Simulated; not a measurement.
# VSc, a composed functional: a self-consistent calculation at fixed positions

Program: an electronic-structure code (development build), plane waves with its own PAW datasets. The system is an isolated atom, molecule or cluster in a periodic box.

## Input

Lengths are in Å, energies in eV and positions fractional. Keys for the starting density, mixing and convergence are left out.

```yaml
crystal:
  lattice:
    - [12.693833, 0.0, 0.0]
    - [0.0, 12.693833, 0.0]
    - [0.0, 0.0, 12.693833]
  atoms:
    - { symbol: V, position: [0.5, 0.5, 0.303053968], spin: 3.0 }
    - { symbol: Sc, position: [0.5, 0.5, 0.696946032], spin: -1.0 }
kpoints:
  mp_grid: { grid: [1, 1, 1], shift: [0, 0, 0] }
magnetization:
  spin_polarized: true
scf:
  occupations: { method: fermi_dirac, width: 0.0202 }
hamiltonian:
  pseudopotentials: { kind: paw }
  xc:
    exchange: pbe
    correlation: pbe
    exx: [{ coeff: 0.353, omega: 0.464 }, { coeff: 0.045 }]
basis:
  ecutwfc: 420
```

## Result

- Free energy: -5040.1765 eV per cell, -2520.0882 eV per atom (its zero depends on the PAW datasets)
- Energy extrapolated to zero smearing: -5040.1765 eV per cell
- Valence electrons: 24
- k-points at the start of the run: 1
- Spin: collinear
- Total spin moment of the cell: about 4.0 μB

Electrons near each atom are the smooth valence density's integral over a sphere (radii in Å: V 1.40, Sc 1.40). The spheres may overlap, only waves up to 11 Å⁻¹ are summed, and the values aren't ionic charges. The spin moments are the program's own, from other spheres that don't overlap.

| Atom | Electrons | Spin moment, μB |
|---|---|---|
| V 1 | 11.72 | 4.62 |
| Sc 2 | 9.21 | -0.95 |

Long-wave Fourier components of the smooth valence density, as its integral over the cell times exp(-iG·r), in electrons:

| h k l | d, Å | Re | Im |
|---|---|---|---|
| 0 0 1 | 12.694 | -7.58 | -2.01 |
| 0 1 0 | 12.694 | -23.1 | 0.00 |
| 1 0 0 | 12.694 | -23.1 | 0.00 |
| 0 1 1 | 8.976 | 7.30 | 2.08 |
| 0 1 -1 | 8.976 | 7.29 | -2.06 |
| 1 0 1 | 8.976 | 7.30 | 2.11 |
| 1 0 -1 | 8.976 | 7.29 | -2.06 |
| 1 1 0 | 8.976 | 22.2 | 0.00 |
| 1 -1 0 | 8.976 | 22.2 | 0.00 |
| 1 1 1 | 7.329 | -7.05 | -2.18 |
| 1 1 -1 | 7.329 | -7.03 | 2.12 |
| 1 -1 1 | 7.329 | -7.05 | -2.13 |
| 1 -1 -1 | 7.329 | -7.04 | 2.10 |
| 0 0 2 | 6.347 | -16.3 | 1.44 |

This state isn't known to be the ground state.
